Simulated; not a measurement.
# S4GaAlCd, a composed functional: a self-consistent calculation at fixed positions

Program: an electronic-structure code (development build), plane waves with its own PAW datasets. The cell is a known structure type with other elements put in, at an estimated volume, with no exact symmetry. It was generated, and needn't be a real material.

## Input

Lengths are in Å, energies in eV and positions fractional. Keys for the starting density, mixing and convergence are left out.

```yaml
crystal:
  lattice:
    - [3.88482048, -0.00080105, -0.03214867]
    - [-1.94310425, 3.38004025, 0.00202525]
    - [-0.10449375, -0.05272881, 12.49535744]
  atoms:
    - { symbol: S, position: [0.003637, 0.006361, 0.337484] }
    - { symbol: S, position: [0.338157, 0.656852, 0.105388] }
    - { symbol: Ga, position: [0.344376, 0.665291, 0.282303] }
    - { symbol: Al, position: [0.337858, 0.671849, 0.803092] }
    - { symbol: Cd, position: [0.008463, 0.001038, 0.540242] }
    - { symbol: S, position: [0.667318, 0.318568, 0.92179] }
    - { symbol: S, position: [0.335716, 0.678314, 0.60942] }
kpoints:
  mp_grid: { grid: [5, 5, 2], shift: [0.0, 0.5, 0.5] }
magnetization:
  spin_polarized: false
scf:
  occupations: { method: fermi_dirac }
  lower_state_search: "off"
hamiltonian:
  pseudopotentials: { kind: paw }
  xc: { exchange: b88, correlation: none }
basis:
  ecutwfc: 420
```

## Result

- Free energy: -16036.4266 eV per cell, -2290.9181 eV per atom (its zero depends on the PAW datasets)
- Energy extrapolated to zero smearing: -16036.3846 eV per cell
- Valence electrons: 60
- k-points at the start of the run: 25
- Spin: not polarised

Electrons near each atom are the smooth valence density's integral over a sphere (radii in Å: S 1.32, Ga 1.40, Al 1.40, Cd 1.40). The spheres may overlap, only waves up to 11 Å⁻¹ are summed, and the values aren't ionic charges.

| Atom | Electrons |
|---|---|
| S 1 | 5.44 |
| S 2 | 5.13 |
| Ga 3 | 12.26 |
| Al 4 | 1.74 |
| Cd 5 | 18.96 |
| S 6 | 5.02 |
| S 7 | 5.55 |

Long-wave Fourier components of the smooth valence density, as its integral over the cell times exp(-iG·r), in electrons:

| h k l | d, Å | Re | Im |
|---|---|---|---|
| 0 0 1 | 12.494 | -18.2 | -7.08 |
| 0 0 2 | 6.247 | 6.20 | -4.22 |
| 0 0 3 | 4.165 | -2.29 | 22.2 |
| 0 1 0 | 3.380 | 8.05 | 11.3 |
| 1 -1 0 | 3.369 | 8.27 | 11.5 |
| 1 0 0 | 3.367 | 7.07 | -12.0 |
| 0 1 -1 | 3.269 | -24.3 | -8.82 |
| 1 0 -1 | 3.266 | -7.41 | -0.58 |
| 1 -1 -1 | 3.261 | -25.0 | -6.43 |
| 0 1 1 | 3.255 | -7.23 | 1.07 |
| 1 -1 1 | 3.244 | -6.39 | 0.62 |
| 1 0 1 | 3.236 | -23.7 | 9.52 |
| 0 0 4 | 3.123 | 5.53 | -21.0 |
| 1 0 -2 | 2.987 | 17.5 | 11.5 |

This state isn't known to be the ground state.
